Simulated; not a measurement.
# YNb6Sn6, PBE: a self-consistent calculation at fixed positions

Program: an electronic-structure code (development build), plane waves with its own PAW datasets. The cell is strained, with displaced atoms. It was generated, and needn't be a real material.

## Input

Lengths are in Å, energies in eV and positions fractional. Keys for the starting density, mixing and convergence are left out.

```yaml
crystal:
  lattice:
    - [2.851533, 4.993498, 0.011681]
    - [-2.996284, 5.07707, -0.115356]
    - [0.209901, -0.098901, 9.658854]
  atoms:
    - { symbol: "Y", position: [0.997686, 0.978849, 0.514564] }
    - { symbol: Nb, position: [0.521666, 0.467763, 0.252828] }
    - { symbol: Nb, position: [0.508247, 0.987033, 0.255903] }
    - { symbol: Nb, position: [0.955614, 0.539379, 0.259836] }
    - { symbol: Nb, position: [0.98597, 0.493348, 0.743113] }
    - { symbol: Nb, position: [0.487012, 0.993129, 0.741963] }
    - { symbol: Nb, position: [0.485723, 0.496406, 0.758887] }
    - { symbol: Sn, position: [0.019538, 0.968801, 0.180095] }
    - { symbol: Sn, position: [0.940269, 0.042548, 0.828001] }
    - { symbol: Sn, position: [0.649237, 0.671121, 0.995876] }
    - { symbol: Sn, position: [0.290874, 0.332853, 0.013841] }
    - { symbol: Sn, position: [0.665997, 0.649308, 0.494032] }
    - { symbol: Sn, position: [0.316597, 0.358131, 0.508929] }
kpoints:
  mp_grid: { grid: [4, 4, 2], shift: [0.0, 0.0, 0.5] }
magnetization:
  spin_polarized: false
scf:
  occupations: { method: fermi_dirac }
  lower_state_search: "off"
hamiltonian:
  pseudopotentials: { kind: paw }
  xc: pbe
basis:
  ecutwfc: 420
```

## Result

- Free energy: -67310.2334 eV per cell, -5177.7103 eV per atom (its zero depends on the PAW datasets)
- Energy extrapolated to zero smearing: -67310.1303 eV per cell
- Valence electrons: 173
- k-points at the start of the run: 16
- Spin: not polarised

Electrons near each atom are the smooth valence density's integral over a sphere (radii in Å: Y 1.40, Nb 1.40, Sn 1.40). The spheres may overlap, only waves up to 11 Å⁻¹ are summed, and the values aren't ionic charges.

| Atom | Electrons |
|---|---|
| Y 1 | 8.84 |
| Nb 2 | 11.37 |
| Nb 3 | 11.39 |
| Nb 4 | 11.51 |
| Nb 5 | 11.38 |
| Nb 6 | 11.31 |
| Nb 7 | 11.38 |
| Sn 8 | 12.34 |
| Sn 9 | 12.37 |
| Sn 10 | 12.37 |
| Sn 11 | 12.32 |
| Sn 12 | 12.54 |
| Sn 13 | 12.48 |

Long-wave Fourier components of the smooth valence density, as its integral over the cell times exp(-iG·r), in electrons:

| h k l | d, Å | Re | Im |
|---|---|---|---|
| 0 0 1 | 9.651 | -0.15 | 0.05 |
| 0 1 0 | 5.115 | -14.6 | 1.85 |
| 1 1 0 | 5.033 | -12.1 | -0.71 |
| 1 0 0 | 4.992 | -10.4 | 4.40 |
| 0 0 2 | 4.825 | -20.8 | -0.98 |
| 0 1 -1 | 4.611 | -1.19 | -1.82 |
| 1 1 -1 | 4.499 | 0.29 | -2.90 |
| 1 0 1 | 4.484 | 2.25 | 0.00 |
| 0 1 1 | 4.433 | 9.75 | -1.72 |
| 1 1 1 | 4.427 | 2.28 | -0.95 |
| 1 0 -1 | 4.386 | 1.54 | -0.43 |
| 0 1 -2 | 3.596 | -9.61 | 2.30 |
| 1 1 -2 | 3.518 | -10.2 | -2.88 |
| 1 0 2 | 3.517 | -12.1 | -7.54 |

This state isn't known to be the ground state.
